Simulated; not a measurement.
# Sr2Ag2Au2, r2SCAN: a self-consistent calculation at fixed positions

Program: an electronic-structure code (development build), plane waves with its own PAW datasets. The cell is a known structure type with other elements put in, at an estimated volume. It was generated, and needn't be a real material.

## Input

Lengths are in Å, energies in eV and positions fractional. Keys for the starting density, mixing and convergence are left out.

```yaml
crystal:
  lattice:
    - [4.47418, 0.0, 0.0]
    - [-2.23709, 3.874754, 0.0]
    - [0.0, 0.0, 8.190643]
  atoms:
    - { symbol: Sr, position: [0.0, 0.0, 0.0] }
    - { symbol: Sr, position: [0.0, 0.0, 0.5] }
    - { symbol: Ag, position: [0.3333, 0.6667, 0.75] }
    - { symbol: Ag, position: [0.6666, 0.3333, 0.25] }
    - { symbol: Au, position: [0.3333, 0.6667, 0.25] }
    - { symbol: Au, position: [0.6666, 0.3333, 0.75] }
kpoints:
  mp_grid: { grid: [5, 5, 3], shift: [0.0, 0.0, 0.5] }
magnetization:
  spin_polarized: false
scf:
  occupations: { method: fermi_dirac, width: 0.0521 }
  lower_state_search: "off"
hamiltonian:
  pseudopotentials: { kind: paw }
  xc: r2scan
basis:
  ecutwfc: 500
```

## Result

- Free energy: -48647.9254 eV per cell, -8107.9876 eV per atom (its zero depends on the PAW datasets)
- Energy extrapolated to zero smearing: -48647.9168 eV per cell
- Valence electrons: 96
- k-points at the start of the run: 18
- Spin: not polarised

Electrons near each atom are the smooth valence density's integral over a sphere (radii in Å: Sr 1.40, Ag 1.40, Au 1.40). The spheres may overlap, only waves up to 11 Å⁻¹ are summed, and the values aren't ionic charges.

| Atom | Electrons |
|---|---|
| Sr 1 | 8.04 |
| Sr 2 | 8.04 |
| Ag 3 | 18.32 |
| Ag 4 | 18.32 |
| Au 5 | 18.04 |
| Au 6 | 18.04 |

Long-wave Fourier components of the smooth valence density, as its integral over the cell times exp(-iG·r), in electrons:

| h k l | d, Å | Re | Im |
|---|---|---|---|
| 0 0 2 | 4.095 | -46.9 | 0.00 |
| 0 1 0 | 3.875 | -16.9 | 0.00 |
| 1 0 0 | 3.875 | -16.9 | -0.01 |
| 1 -1 0 | 3.875 | -16.9 | -0.01 |
| 0 1 1 | 3.503 | -1.23 | 0.00 |
| 0 1 -1 | 3.503 | 1.23 | 0.00 |
| 1 0 1 | 3.503 | 1.23 | 0.00 |
| 1 0 -1 | 3.503 | -1.23 | 0.00 |
| 1 -1 1 | 3.503 | -1.23 | 0.00 |
| 1 -1 -1 | 3.503 | 1.23 | 0.00 |
| 0 1 2 | 2.815 | 31.6 | 0.00 |
| 0 1 -2 | 2.815 | 31.6 | 0.00 |
| 1 0 2 | 2.815 | 31.6 | 0.01 |
| 1 0 -2 | 2.815 | 31.6 | 0.01 |

This state isn't known to be the ground state.
